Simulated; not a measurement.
# Cs, r2SCAN: a self-consistent calculation at fixed positions

Program: an electronic-structure code (development build), plane waves with its own PAW datasets. The cell is a known structure type with other elements put in, then strained and with its atoms displaced. It was generated, and needn't be a real material.

## Input

Lengths are in Å, energies in eV and positions fractional. Keys for the starting density, mixing and convergence are left out.

```yaml
crystal:
  lattice:
    - [-2.91526, 2.900221, 2.909857]
    - [2.915522, -2.882635, 2.892533]
    - [2.905702, 2.873077, -2.892271]
  atoms:
    - { symbol: Cs, position: [0.9846, 0.919977, 0.98216] }
kpoints:
  mp_grid: { grid: [5, 5, 5], shift: [0.0, 0.5, 0.5] }
magnetization:
  spin_polarized: false
scf:
  occupations: { method: fermi_dirac }
  lower_state_search: "off"
hamiltonian:
  pseudopotentials: { kind: paw }
  xc: r2scan
basis:
  ecutwfc: 500
```

## Result

- Free energy: -5685.9009 eV per cell, -5685.9009 eV per atom (its zero depends on the PAW datasets)
- Energy extrapolated to zero smearing: -5685.8804 eV per cell
- Valence electrons: 9
- k-points at the start of the run: 63
- Spin: not polarised

Electrons near each atom are the smooth valence density's integral over a sphere (radii in Å: Cs 1.40). The spheres may overlap, only waves up to 11 Å⁻¹ are summed, and the values aren't ionic charges.

| Atom | Electrons |
|---|---|
| Cs 1 | 6.66 |

Long-wave Fourier components of the smooth valence density, as its integral over the cell times exp(-iG·r), in electrons:

| h k l | d, Å | Re | Im |
|---|---|---|---|
| 0 1 0 | 4.110 | 4.15 | 2.28 |
| 1 0 -1 | 4.109 | 4.74 | -0.07 |
| 1 -1 0 | 4.106 | 4.35 | -1.87 |
| 1 0 0 | 4.105 | 4.72 | 0.46 |
| 0 0 1 | 4.092 | 4.69 | 0.53 |
| 0 1 -1 | 4.080 | 4.35 | 1.79 |
| 1 -1 -1 | 2.911 | 2.46 | -1.40 |
| 1 1 -1 | 2.901 | 2.48 | 1.32 |
| 1 -1 1 | 2.887 | 2.66 | -0.81 |
| 2 -1 -1 | 2.377 | 1.44 | -0.65 |
| 2 0 -1 | 2.374 | 1.56 | 0.13 |
| 1 -2 0 | 2.372 | 0.96 | -1.23 |
| 0 1 1 | 2.372 | 1.28 | 0.90 |
| 1 1 0 | 2.372 | 1.29 | 0.88 |

This state isn't known to be the ground state.
